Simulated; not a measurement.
# Ba2MgWBr5P, r2SCAN: a self-consistent calculation at fixed positions

Program: an electronic-structure code (development build), plane waves with its own PAW datasets. The cell is a crystal's, with a point defect. It was generated, and needn't be a real material.

## Input

Lengths are in Å, energies in eV and positions fractional. Keys for the starting density, mixing and convergence are left out.

```yaml
crystal:
  lattice:
    - [0.08101, 5.019586, 5.126274]
    - [4.971949, 0.022908, 5.184376]
    - [4.937911, 5.043649, 0.056947]
  atoms:
    - { symbol: Ba, position: [0.226377, 0.267192, 0.251568] }
    - { symbol: Ba, position: [0.733731, 0.734561, 0.767085] }
    - { symbol: Mg, position: [0.98539, 0.992115, 0.995727] }
    - { symbol: W, position: [0.483381, 0.535146, 0.478293] }
    - { symbol: Br, position: [0.76994, 0.260739, 0.245971] }
    - { symbol: Br, position: [0.251633, 0.753341, 0.274847] }
    - { symbol: Br, position: [0.270625, 0.71919, 0.745634] }
    - { symbol: Br, position: [0.738731, 0.260618, 0.722446] }
    - { symbol: Br, position: [0.212303, 0.279368, 0.765594] }
    - { symbol: P, position: [0.719757, 0.752687, 0.276484] }
kpoints:
  mp_grid: { grid: [3, 3, 3], shift: [0.0, 0.0, 0.0] }
magnetization:
  spin_polarized: false
scf:
  occupations: { method: fermi_dirac }
  lower_state_search: "off"
hamiltonian:
  pseudopotentials: { kind: paw }
  xc: r2scan
basis:
  ecutwfc: 500
```

## Result

- Free energy: -38984.7605 eV per cell, -3898.4761 eV per atom (its zero depends on the PAW datasets)
- Energy extrapolated to zero smearing: -38984.6782 eV per cell
- Valence electrons: 84
- k-points at the start of the run: 14
- Spin: not polarised

Electrons near each atom are the smooth valence density's integral over a sphere (radii in Å: Ba 1.40, Mg 1.40, W 1.40, Br 1.40, P 1.39). The spheres may overlap, only waves up to 11 Å⁻¹ are summed, and the values aren't ionic charges.

| Atom | Electrons |
|---|---|
| Ba 1 | 7.32 |
| Ba 2 | 7.32 |
| Mg 3 | 8.97 |
| W 4 | 13.19 |
| Br 5 | 6.31 |
| Br 6 | 6.55 |
| Br 7 | 6.51 |
| Br 8 | 6.30 |
| Br 9 | 6.24 |
| P 10 | 4.64 |

Long-wave Fourier components of the smooth valence density, as its integral over the cell times exp(-iG·r), in electrons:

| h k l | d, Å | Re | Im |
|---|---|---|---|
| 1 1 1 | 5.857 | -6.31 | -0.08 |
| 0 1 0 | 5.820 | -6.69 | 1.58 |
| 0 0 1 | 5.769 | -4.00 | 0.01 |
| 1 0 0 | 5.731 | -2.39 | -1.66 |
| 1 1 0 | 5.126 | 18.2 | -3.35 |
| 1 0 1 | 5.020 | 15.3 | 2.15 |
| 0 1 1 | 4.913 | 15.1 | -2.81 |
| 1 2 1 | 3.588 | 18.7 | 0.72 |
| 0 1 -1 | 3.587 | 18.3 | -1.86 |
| 2 1 1 | 3.586 | 18.6 | 2.09 |
| 1 1 2 | 3.528 | 16.5 | 2.03 |
| 1 0 -1 | 3.507 | 18.8 | 1.00 |
| 1 -1 0 | 3.495 | 15.4 | 7.11 |
| 2 2 1 | 3.095 | -4.21 | 4.11 |

This state isn't known to be the ground state.
